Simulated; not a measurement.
# MnFe3N, a composed functional: a self-consistent calculation at fixed positions

Program: an electronic-structure code (development build), plane waves with its own PAW datasets. The cell is a known structure type with other elements put in, at an estimated volume. It was generated, and needn't be a real material.

## Input

Lengths are in Å, energies in eV and positions fractional. Keys for the starting density, mixing and convergence are left out.

```yaml
crystal:
  lattice:
    - [3.72161045, 0.0, 0.0]
    - [0.0, 3.72161045, 0.0]
    - [0.0, 0.0, 3.72161045]
  atoms:
    - { symbol: Mn, position: [0.0, 0.0, 0.0], spin: 4.5 }
    - { symbol: Fe, position: [0.0, 0.5, 0.5], spin: 4.0 }
    - { symbol: Fe, position: [0.5, 0.0, 0.5], spin: 4.0 }
    - { symbol: Fe, position: [0.5, 0.5, 0.0], spin: 4.0 }
    - { symbol: "N", position: [0.5, 0.5, 0.5] }
kpoints:
  mp_grid: { grid: [5, 5, 5], shift: [0, 0, 0] }
magnetization:
  spin_polarized: true
scf:
  occupations: { method: fermi_dirac }
hamiltonian:
  pseudopotentials: { kind: paw }
  xc:
    exchange: pbe
    correlation: pbe
    exx: { coeff: 0.279, omega: 0.115 }
basis:
  ecutwfc: 420
```

## Result

- Free energy: -17718.1477 eV per cell, -3543.6295 eV per atom (its zero depends on the PAW datasets)
- Energy extrapolated to zero smearing: -17718.1334 eV per cell
- Valence electrons: 68
- k-points at the start of the run: 10
- Spin: collinear
- Total spin moment of the cell: about 12.0 μB

Electrons near each atom are the smooth valence density's integral over a sphere (radii in Å: Mn 1.40, Fe 1.40, N 1.02). The spheres may overlap, only waves up to 11 Å⁻¹ are summed, and the values aren't ionic charges. The spin moments are the program's own, from other spheres that don't overlap.

| Atom | Electrons | Spin moment, μB |
|---|---|---|
| Mn 1 | 14.56 | 3.80 |
| Fe 2 | 16.56 | 2.60 |
| Fe 3 | 16.55 | 2.65 |
| Fe 4 | 16.56 | 2.60 |
| N 5 | 5.46 | 0.04 |

Long-wave Fourier components of the smooth valence density, as the integral over the cell of the density times exp(-iG·r), in electrons:

| h k l | d, Å | Re | Im |
|---|---|---|---|
| 0 0 1 | 3.722 | -4.81 | 0.00 |
| 0 1 0 | 3.722 | -4.81 | 0.00 |
| 1 0 0 | 3.722 | -4.81 | 0.00 |
| 0 1 1 | 2.632 | 1.98 | 0.00 |
| 0 1 -1 | 2.632 | 1.98 | 0.00 |
| 1 0 1 | 2.632 | 1.98 | 0.00 |
| 1 0 -1 | 2.632 | 1.93 | 0.00 |
| 1 1 0 | 2.632 | 1.98 | 0.00 |
| 1 -1 0 | 2.632 | 1.98 | 0.00 |
| 1 1 1 | 2.149 | 32.5 | 0.00 |
| 1 1 -1 | 2.149 | 32.7 | 0.00 |
| 1 -1 1 | 2.149 | 32.5 | 0.00 |
| 1 -1 -1 | 2.149 | 32.7 | 0.00 |
| 0 0 2 | 1.861 | 32.2 | 0.00 |

This state isn't known to be the ground state. A hybrid can settle in a wrong state on a partly filled d or f shell, so these values are doubtful.
